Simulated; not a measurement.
# Se9Ga2Sc3, PBE: a self-consistent calculation at fixed positions

Program: an electronic-structure code (development build), plane waves with its own PAW datasets. The cell is a known structure type with other elements put in, then strained and with its atoms displaced. It was generated, and needn't be a real material.

## Input

Lengths are in Å, energies in eV and positions fractional. Keys for the starting density, mixing and convergence are left out.

```yaml
crystal:
  lattice:
    - [8.465495, 0.085576, 0.044288]
    - [-4.158637, 6.706497, 0.118118]
    - [0.035695, 0.130534, 6.181461]
  atoms:
    - { symbol: Se, position: [0.339229, 0.678104, 0.76633] }
    - { symbol: Se, position: [0.667289, 0.337378, 0.258512] }
    - { symbol: Se, position: [0.646859, 0.823812, 0.240679] }
    - { symbol: Se, position: [0.181039, 0.844281, 0.218867] }
    - { symbol: Se, position: [0.183337, 0.344119, 0.224115] }
    - { symbol: Se, position: [0.81275, 0.653404, 0.77099] }
    - { symbol: Se, position: [0.810781, 0.172343, 0.756185] }
    - { symbol: Se, position: [0.350995, 0.181422, 0.737186] }
    - { symbol: Ga, position: [0.34607, 0.670305, 0.411491] }
    - { symbol: Ga, position: [0.679952, 0.346386, 0.57999] }
    - { symbol: Sc, position: [0.49573, 0.981086, 0.004001] }
    - { symbol: Sc, position: [0.009653, 0.504617, 0.982784] }
    - { symbol: Sc, position: [0.506724, 0.503183, 0.979755] }
    - { symbol: Se, position: [0.99386, 0.989029, 0.50119] }
kpoints:
  mp_grid: { grid: [3, 3, 3], shift: [0.5, 0.5, 0.0] }
magnetization:
  spin_polarized: false
scf:
  occupations: { method: gaussian, width: 0.0126 }
  lower_state_search: "off"
hamiltonian:
  pseudopotentials: { kind: paw }
  xc: pbe
basis:
  ecutwfc: 420
```

## Result

- Free energy: -63206.7174 eV per cell, -4514.7655 eV per atom (its zero depends on the PAW datasets)
- Energy extrapolated to zero smearing: -63206.7172 eV per cell
- Valence electrons: 203
- k-points at the start of the run: 14
- Spin: not polarised

Electrons near each atom are the smooth valence density's integral over a sphere (radii in Å: Se 1.40, Ga 1.40, Sc 1.40). The spheres may overlap, only waves up to 11 Å⁻¹ are summed, and the values aren't ionic charges.

| Atom | Electrons |
|---|---|
| Se 1 | 15.30 |
| Se 2 | 15.42 |
| Se 3 | 15.07 |
| Se 4 | 14.97 |
| Se 5 | 14.99 |
| Se 6 | 15.10 |
| Se 7 | 15.06 |
| Se 8 | 14.97 |
| Ga 9 | 12.23 |
| Ga 10 | 12.66 |
| Sc 11 | 9.56 |
| Sc 12 | 9.41 |
| Sc 13 | 9.53 |
| Se 14 | 14.64 |

Long-wave Fourier components of the smooth valence density, as its integral over the cell times exp(-iG·r), in electrons:

| h k l | d, Å | Re | Im |
|---|---|---|---|
| 1 0 0 | 7.237 | -16.4 | 1.72 |
| 1 -1 0 | 7.103 | -8.79 | -0.56 |
| 0 1 0 | 6.744 | -10.1 | 2.71 |
| 0 0 1 | 6.177 | 1.24 | 1.70 |
| 1 0 1 | 4.772 | -23.7 | -4.45 |
| 1 -1 -1 | 4.692 | -24.2 | 4.55 |
| 0 1 1 | 4.653 | -1.56 | 2.41 |
| 1 -1 1 | 4.631 | -1.67 | 1.94 |
| 1 0 -1 | 4.628 | 4.02 | -4.54 |
| 0 1 -1 | 4.463 | -23.2 | 7.75 |
| 2 -1 0 | 4.232 | 26.5 | -4.24 |
| 1 1 0 | 4.005 | 26.0 | -5.01 |
| 1 -2 0 | 3.937 | 25.5 | 0.62 |
| 2 0 0 | 3.619 | -28.0 | 0.59 |

This state isn't known to be the ground state.
